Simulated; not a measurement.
# Ga2S6La2, a composed functional: a self-consistent calculation at fixed positions

Program: an electronic-structure code (development build), plane waves with its own PAW datasets. The cell is a known structure type with other elements put in, then strained and with its atoms displaced. It was generated, and needn't be a real material.

## Input

Lengths are in Å, energies in eV and positions fractional. Keys for the starting density, mixing and convergence are left out.

```yaml
crystal:
  lattice:
    - [3.346382, 1.881918, 5.301028]
    - [-3.053288, 1.957574, 5.092579]
    - [0.212067, -3.652957, 5.130148]
  atoms:
    - { symbol: Ga, position: [0.99946, 0.997662, 0.992566] }
    - { symbol: Ga, position: [0.501561, 0.502139, 0.513149] }
    - { symbol: S, position: [0.798107, 0.704358, 0.249002] }
    - { symbol: S, position: [0.250968, 0.819883, 0.685317] }
    - { symbol: S, position: [0.702724, 0.232889, 0.798184] }
    - { symbol: S, position: [0.19422, 0.300094, 0.742685] }
    - { symbol: S, position: [0.751624, 0.201296, 0.290173] }
    - { symbol: S, position: [0.283112, 0.769027, 0.197302] }
    - { symbol: La, position: [0.243348, 0.24828, 0.255071] }
    - { symbol: La, position: [0.758841, 0.755328, 0.738244] }
kpoints:
  mp_grid: { grid: [4, 4, 4], shift: [0.5, 0.5, 0.5] }
magnetization:
  spin_polarized: false
scf:
  occupations: { method: fermi_dirac }
  lower_state_search: "off"
hamiltonian:
  pseudopotentials: { kind: paw }
  xc: { exchange: { rpbe: 0.88, b88: 0.12 }, correlation: lda }
basis:
  ecutwfc: 420
```

## Result

- Free energy: -25841.4493 eV per cell, -2584.1449 eV per atom (its zero depends on the PAW datasets)
- Energy extrapolated to zero smearing: -25841.4454 eV per cell
- Valence electrons: 84
- k-points at the start of the run: 32
- Spin: not polarised

Electrons near each atom are the smooth valence density's integral over a sphere (radii in Å: Ga 1.40, S 1.32, La 1.40). The spheres may overlap, only waves up to 11 Å⁻¹ are summed, and the values aren't ionic charges.

| Atom | Electrons |
|---|---|
| Ga 1 | 12.90 |
| Ga 2 | 12.61 |
| S 3 | 5.64 |
| S 4 | 5.78 |
| S 5 | 5.65 |
| S 6 | 5.62 |
| S 7 | 5.67 |
| S 8 | 5.59 |
| La 9 | 8.17 |
| La 10 | 8.15 |

Long-wave Fourier components of the smooth valence density, as its integral over the cell times exp(-iG·r), in electrons:

| h k l | d, Å | Re | Im |
|---|---|---|---|
| 1 0 0 | 5.285 | 1.43 | 0.09 |
| 0 0 1 | 5.200 | -1.06 | 1.18 |
| 0 1 0 | 5.194 | 2.03 | 0.10 |
| 1 1 1 | 5.165 | 0.11 | 1.83 |
| 1 0 1 | 4.639 | 15.7 | -0.19 |
| 1 1 0 | 4.578 | 15.6 | -0.18 |
| 0 1 1 | 4.338 | 16.1 | -0.41 |
| 2 1 1 | 3.271 | 22.4 | -1.49 |
| 0 1 -1 | 3.246 | 20.9 | -0.25 |
| 1 -1 0 | 3.194 | 20.7 | -0.49 |
| 1 0 -1 | 3.176 | 20.9 | 0.68 |
| 1 1 2 | 3.143 | 21.4 | -0.99 |
| 1 2 1 | 3.122 | 21.6 | 0.05 |
| 2 0 1 | 2.800 | 5.43 | 1.79 |

This state isn't known to be the ground state.
